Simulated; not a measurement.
# CoS4I2, r2SCAN: a self-consistent calculation at fixed positions

Program: an electronic-structure code (development build), plane waves with its own PAW datasets. The cell is a known structure type with other elements put in, then strained and with its atoms displaced. It was generated, and needn't be a real material.

## Input

Lengths are in Å, energies in eV and positions fractional. Keys for the starting density, mixing and convergence are left out.

```yaml
crystal:
  lattice:
    - [-0.022575, 3.692853, -0.005693]
    - [4.027075, -1.880847, 5.8038]
    - [3.175151, -0.010671, -5.855753]
  atoms:
    - { symbol: Co, position: [0.052213, 0.049442, 0.025214] }
    - { symbol: S, position: [0.406993, 0.729702, 0.002116] }
    - { symbol: S, position: [0.631485, 0.258308, 0.984961] }
    - { symbol: S, position: [0.07842, 0.17914, 0.415558] }
    - { symbol: S, position: [0.896011, 0.784694, 0.540161] }
    - { symbol: I, position: [0.262486, 0.496863, 0.314198] }
    - { symbol: I, position: [0.706501, 0.458496, 0.707681] }
kpoints:
  mp_grid: { grid: [5, 3, 3], shift: [0.5, 0.5, 0.0] }
magnetization:
  spin_polarized: true
scf:
  occupations: { method: fermi_dirac }
hamiltonian:
  pseudopotentials: { kind: paw }
  xc: r2scan
basis:
  ecutwfc: 500
```

## Result

- Free energy: -23804.7020 eV per cell, -3400.6717 eV per atom (its zero depends on the PAW datasets)
- Energy extrapolated to zero smearing: -23804.6157 eV per cell
- Valence electrons: 75
- k-points at the start of the run: 23
- Spin: collinear
- Total spin moment of the cell: about 1.4 μB

Electrons near each atom are the smooth valence density's integral over a sphere (radii in Å: Co 1.39, S 1.32, I 1.40). The spheres may overlap, only waves up to 11 Å⁻¹ are summed, and the values aren't ionic charges. The spin moments are the program's own, from other spheres that don't overlap.

| Atom | Electrons | Spin moment, μB |
|---|---|---|
| Co 1 | 16.22 | 1.96 |
| S 2 | 5.12 | -0.03 |
| S 3 | 5.28 | -0.04 |
| S 4 | 5.23 | 0.01 |
| S 5 | 5.12 | -0.16 |
| I 6 | 15.00 | -0.11 |
| I 7 | 14.99 | -0.10 |

Long-wave Fourier components of the smooth valence density, as its integral over the cell times exp(-iG·r), in electrons:

| h k l | d, Å | Re | Im |
|---|---|---|---|
| 0 1 0 | 6.295 | -11.6 | -8.48 |
| 0 0 1 | 5.944 | 6.66 | -2.64 |
| 0 1 -1 | 5.831 | 20.4 | -1.09 |
| 0 1 1 | 3.588 | 17.5 | -6.61 |
| 1 -1 0 | 3.555 | 16.1 | 0.14 |
| 1 0 0 | 3.532 | 9.27 | -3.65 |
| 0 2 -1 | 3.514 | 9.87 | -6.45 |
| 0 1 -2 | 3.330 | 27.1 | 5.49 |
| 1 0 -1 | 3.233 | 25.9 | 2.16 |
| 1 -1 1 | 3.225 | 26.3 | -4.39 |
| 0 2 0 | 3.147 | 20.0 | -3.35 |
| 0 0 2 | 2.972 | 4.89 | -0.46 |
| 0 2 -2 | 2.916 | -13.8 | -10.6 |
| 1 -1 -1 | 2.902 | -14.1 | 2.81 |

This state isn't known to be the ground state.
